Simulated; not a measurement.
# Y2Si4, LDA: a self-consistent calculation at fixed positions

Program: an electronic-structure code (development build), plane waves with its own PAW datasets. The cell is a known structure type with other elements put in, then strained and with its atoms displaced. It was generated, and needn't be a real material.

## Input

Lengths are in Å, energies in eV and positions fractional. Keys for the starting density, mixing and convergence are left out.

```yaml
crystal:
  lattice:
    - [1.854505, 3.224382, -0.010176]
    - [-1.837414, 3.214514, 0.002641]
    - [-0.033051, -0.011217, 9.451447]
  atoms:
    - { symbol: "Y", position: [0.322234, 0.426866, 0.27224] }
    - { symbol: "Y", position: [0.762923, 0.636711, 0.767293] }
    - { symbol: Si, position: [0.282424, 0.331839, 0.553916] }
    - { symbol: Si, position: [0.711145, 0.631076, 0.052481] }
    - { symbol: Si, position: [0.37345, 0.360407, 0.95082] }
    - { symbol: Si, position: [0.6797, 0.646637, 0.467791] }
kpoints:
  mp_grid: { grid: [6, 6, 2], shift: [0.0, 0.0, 0.0] }
magnetization:
  spin_polarized: false
scf:
  occupations: { method: fermi_dirac }
  lower_state_search: "off"
hamiltonian:
  pseudopotentials: { kind: paw }
  xc: lda
basis:
  ecutwfc: 420
```

## Result

- Free energy: -9927.3167 eV per cell, -1654.5528 eV per atom (its zero depends on the PAW datasets)
- Energy extrapolated to zero smearing: -9927.2583 eV per cell
- Valence electrons: 38
- k-points at the start of the run: 40
- Spin: not polarised

Electrons near each atom are the smooth valence density's integral over a sphere (radii in Å: Y 1.40, Si 1.40). The spheres may overlap, only waves up to 11 Å⁻¹ are summed, and the values aren't ionic charges.

| Atom | Electrons |
|---|---|
| Y 1 | 9.12 |
| Y 2 | 9.22 |
| Si 3 | 3.87 |
| Si 4 | 3.71 |
| Si 5 | 3.79 |
| Si 6 | 3.90 |

Long-wave Fourier components of the smooth valence density, as its integral over the cell times exp(-iG·r), in electrons:

| h k l | d, Å | Re | Im |
|---|---|---|---|
| 0 0 1 | 9.451 | -0.39 | 0.45 |
| 0 0 2 | 4.726 | -7.16 | 3.27 |
| 1 1 0 | 3.219 | -7.28 | 2.20 |
| 1 0 0 | 3.210 | -4.17 | 0.81 |
| 0 1 0 | 3.195 | -12.2 | 1.65 |
| 0 0 3 | 3.150 | 0.21 | 0.11 |
| 1 1 -1 | 3.050 | -7.09 | 3.72 |
| 1 0 -1 | 3.046 | 8.84 | -1.04 |
| 1 1 1 | 3.045 | 7.53 | -4.95 |
| 1 0 1 | 3.033 | -8.77 | 4.20 |
| 0 1 1 | 3.031 | -5.26 | 2.06 |
| 0 1 -1 | 3.023 | 5.44 | -0.47 |
| 1 0 -2 | 2.664 | 0.47 | 0.44 |
| 1 1 -2 | 2.663 | 3.46 | -1.48 |

This state isn't known to be the ground state.
